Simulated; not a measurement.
# La2Si4Al2, PBE: a self-consistent calculation at fixed positions

Program: an electronic-structure code (development build), plane waves with its own PAW datasets. The cell matches entry 7222181 of the Crystallography Open Database, at 0.975 times its volume per atom.

## Input

Lengths are in Å, energies in eV and positions fractional. Keys for the starting density, mixing and convergence are left out.

```yaml
crystal:
  lattice:
    - [2.080263, 3.603118, 0.0]
    - [-2.080263, 3.603118, 0.0]
    - [0.0, 0.0, 11.340307]
  atoms:
    - { symbol: La, position: [0.0, 0.0, 0.1867] }
    - { symbol: La, position: [0.0, 0.0, 0.8133] }
    - { symbol: Si, position: [0.3333, 0.3334, 0.9935] }
    - { symbol: Si, position: [0.6667, 0.6666, 0.0065] }
    - { symbol: Si, position: [0.3333, 0.3334, 0.3593] }
    - { symbol: Si, position: [0.6667, 0.6666, 0.6407] }
    - { symbol: Al, position: [0.3333, 0.3334, 0.583] }
    - { symbol: Al, position: [0.6667, 0.6666, 0.417] }
kpoints:
  mp_grid: { grid: [5, 5, 2], shift: [0.0, 0.0, 0.5] }
magnetization:
  spin_polarized: false
scf:
  occupations: { method: fermi_dirac }
  lower_state_search: "off"
hamiltonian:
  pseudopotentials: { kind: paw }
  xc: pbe
basis:
  ecutwfc: 420
```

## Result

- Free energy: -16122.5753 eV per cell, -2015.3219 eV per atom (its zero depends on the PAW datasets)
- Energy extrapolated to zero smearing: -16122.5131 eV per cell
- Valence electrons: 44
- k-points at the start of the run: 15
- Spin: not polarised

Electrons near each atom are the smooth valence density's integral over a sphere (radii in Å: La 1.40, Si 1.40, Al 1.40). The spheres may overlap, only waves up to 11 Å⁻¹ are summed, and the values aren't ionic charges.

| Atom | Electrons |
|---|---|
| La 1 | 8.26 |
| La 2 | 8.26 |
| Si 3 | 3.51 |
| Si 4 | 3.51 |
| Si 5 | 3.53 |
| Si 6 | 3.53 |
| Al 7 | 2.20 |
| Al 8 | 2.20 |

Long-wave Fourier components of the smooth valence density, as its integral over the cell times exp(-iG·r), in electrons:

| h k l | d, Å | Re | Im |
|---|---|---|---|
| 0 0 1 | 11.340 | 5.86 | 0.00 |
| 0 0 2 | 5.670 | -4.74 | 0.00 |
| 0 0 3 | 3.780 | -3.60 | 0.00 |
| 0 1 0 | 3.603 | 6.17 | 0.00 |
| 1 0 0 | 3.603 | 6.18 | 0.00 |
| 1 1 0 | 3.603 | 6.18 | 0.00 |
| 0 1 1 | 3.434 | 2.70 | 0.00 |
| 0 1 -1 | 3.434 | 5.29 | 0.00 |
| 1 0 1 | 3.434 | 2.70 | 0.00 |
| 1 0 -1 | 3.434 | 5.29 | 0.00 |
| 1 1 1 | 3.434 | 5.29 | 0.00 |
| 1 1 -1 | 3.434 | 2.70 | 0.00 |
| 0 1 2 | 3.041 | -5.45 | 0.00 |
| 0 1 -2 | 3.041 | -8.21 | 0.00 |

This state isn't known to be the ground state.
